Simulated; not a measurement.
# CsF6Bi, a composed functional: a self-consistent calculation at fixed positions

Program: an electronic-structure code (development build), plane waves with its own PAW datasets. The cell is strained, with displaced atoms. It was generated, and needn't be a real material.

## Input

Lengths are in Å, energies in eV and positions fractional. Keys for the starting density, mixing and convergence are left out.

```yaml
crystal:
  lattice:
    - [3.931704, 2.280745, 2.729457]
    - [-3.970125, 2.306643, 2.763196]
    - [0.003218, -4.571119, 2.732814]
  atoms:
    - { symbol: Cs, position: [0.505703, 0.50133, 0.507012] }
    - { symbol: F, position: [0.725317, 0.791589, 0.106526] }
    - { symbol: F, position: [0.101359, 0.709586, 0.788695] }
    - { symbol: F, position: [0.788087, 0.113497, 0.730883] }
    - { symbol: F, position: [0.282514, 0.207617, 0.886664] }
    - { symbol: F, position: [0.888786, 0.286272, 0.216773] }
    - { symbol: F, position: [0.206266, 0.9018, 0.282724] }
    - { symbol: Bi, position: [0.004138, 0.004472, 0.002697] }
kpoints:
  mp_grid: { grid: [4, 4, 4], shift: [0.0, 0.5, 0.5] }
magnetization:
  spin_polarized: false
scf:
  occupations: { method: fermi_dirac }
  lower_state_search: "off"
hamiltonian:
  pseudopotentials: { kind: paw }
  xc: { exchange: { pbe: 0.72, rpw86: 0.28 }, correlation: pbe }
basis:
  ecutwfc: 420
```

## Result

- Free energy: -22968.7232 eV per cell, -2871.0904 eV per atom (its zero depends on the PAW datasets)
- Energy extrapolated to zero smearing: -22968.7232 eV per cell
- Valence electrons: 66
- k-points at the start of the run: 32
- Spin: not polarised

Electrons near each atom are the smooth valence density's integral over a sphere (radii in Å: Cs 1.40, F 0.96, Bi 1.40). The spheres may overlap, only waves up to 11 Å⁻¹ are summed, and the values aren't ionic charges.

| Atom | Electrons |
|---|---|
| Cs 1 | 6.69 |
| F 2 | 6.73 |
| F 3 | 6.71 |
| F 4 | 6.74 |
| F 5 | 6.73 |
| F 6 | 6.71 |
| F 7 | 6.74 |
| Bi 8 | 13.74 |

Long-wave Fourier components of the smooth valence density, as the integral over the cell of the density times exp(-iG·r), in electrons:

| h k l | d, Å | Re | Im |
|---|---|---|---|
| 0 1 0 | 5.296 | 15.9 | -0.79 |
| 0 0 1 | 5.260 | 16.2 | 0.33 |
| 1 0 0 | 5.240 | 16.6 | 0.38 |
| 0 1 -1 | 3.971 | 11.2 | 0.54 |
| 1 -1 0 | 3.951 | 10.8 | -0.89 |
| 1 0 -1 | 3.949 | 10.8 | 0.81 |
| 1 1 0 | 3.534 | 15.4 | -0.47 |
| 0 1 1 | 3.532 | 16.3 | -0.84 |
| 1 0 1 | 3.514 | 16.0 | -0.28 |
| 1 1 -1 | 3.172 | 11.8 | 0.84 |
| 1 -1 -1 | 3.160 | 11.6 | 0.74 |
| 1 -1 1 | 3.158 | 11.0 | -0.17 |
| 1 1 1 | 2.742 | -18.6 | 0.05 |
| 0 2 0 | 2.648 | -6.37 | -0.94 |

This state isn't known to be the ground state.
